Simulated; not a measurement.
# Fe6P3, PBE0: a self-consistent calculation at fixed positions

Program: an electronic-structure code (development build), plane waves with its own PAW datasets. The cell matches entry 9012616 of the Crystallography Open Database, at 1.014 times its volume per atom.

## Input

Lengths are in Å, energies in eV and positions fractional. Keys for the starting density, mixing and convergence are left out.

```yaml
crystal:
  lattice:
    - [2.95175, 5.11258, 0.0]
    - [-2.95175, 5.11258, 0.0]
    - [0.0, 0.0, 3.452498]
  atoms:
    - { symbol: Fe, position: [0.256, 0.744, 0.0] }
    - { symbol: Fe, position: [0.744, 0.0, 0.0] }
    - { symbol: Fe, position: [0.0, 0.256, 0.0] }
    - { symbol: Fe, position: [0.589, 0.411, 0.5] }
    - { symbol: Fe, position: [0.411, 0.0, 0.5] }
    - { symbol: Fe, position: [0.0, 0.589, 0.5] }
    - { symbol: P, position: [0.33333, 0.33334, 0.0] }
    - { symbol: P, position: [0.66667, 0.66666, 0.0] }
    - { symbol: P, position: [0.0, 0.0, 0.5] }
kpoints:
  mp_grid: { grid: [2, 2, 3], shift: [0, 0, 0] }
magnetization:
  spin_polarized: false
scf:
  occupations: { method: fermi_dirac }
hamiltonian:
  pseudopotentials: { kind: paw }
  xc: pbe0
basis:
  ecutwfc: 420
```

## Result

The hybrid ran on the mesh above. Its free energy and density were then corrected to a 4×4×5 mesh, by adding the change that a PBE run showed between the two meshes.

- Free energy: -29138.8779 eV per cell, -3237.6531 eV per atom (its zero depends on the PAW datasets)
- Valence electrons: 111
- k-points at the start of the run: 4
- Spin: not polarised

Electrons near each atom are the smooth valence density's integral over a sphere (radii in Å: Fe 1.40, P 1.39). The spheres may overlap, only waves up to 11 Å⁻¹ are summed, and the values aren't ionic charges.

| Atom | Electrons |
|---|---|
| Fe 1 | 16.45 |
| Fe 2 | 16.45 |
| Fe 3 | 16.45 |
| Fe 4 | 15.88 |
| Fe 5 | 15.88 |
| Fe 6 | 15.88 |
| P 7 | 5.20 |
| P 8 | 5.20 |
| P 9 | 5.35 |

Long-wave Fourier components of the smooth valence density, as its integral over the cell times exp(-iG·r), in electrons:

| h k l | d, Å | Re | Im |
|---|---|---|---|
| 0 1 0 | 5.113 | 3.25 | 0.00 |
| 1 1 0 | 5.113 | 3.25 | 0.00 |
| 1 0 0 | 5.113 | 3.25 | 0.00 |
| 0 0 1 | 3.453 | 2.36 | 0.00 |
| 1 2 0 | 2.952 | -21.5 | 1.36 |
| 1 -1 0 | 2.952 | -21.5 | 1.36 |
| 2 1 0 | 2.952 | -21.5 | -1.36 |
| 0 1 1 | 2.861 | 14.9 | 0.00 |
| 0 1 -1 | 2.861 | 14.9 | 0.00 |
| 1 0 1 | 2.861 | 14.9 | 0.00 |
| 1 0 -1 | 2.861 | 14.9 | 0.00 |
| 1 1 1 | 2.861 | 14.9 | 0.00 |
| 1 1 -1 | 2.861 | 14.9 | 0.00 |
| 0 2 0 | 2.556 | 9.04 | 0.00 |

This state isn't known to be the ground state.
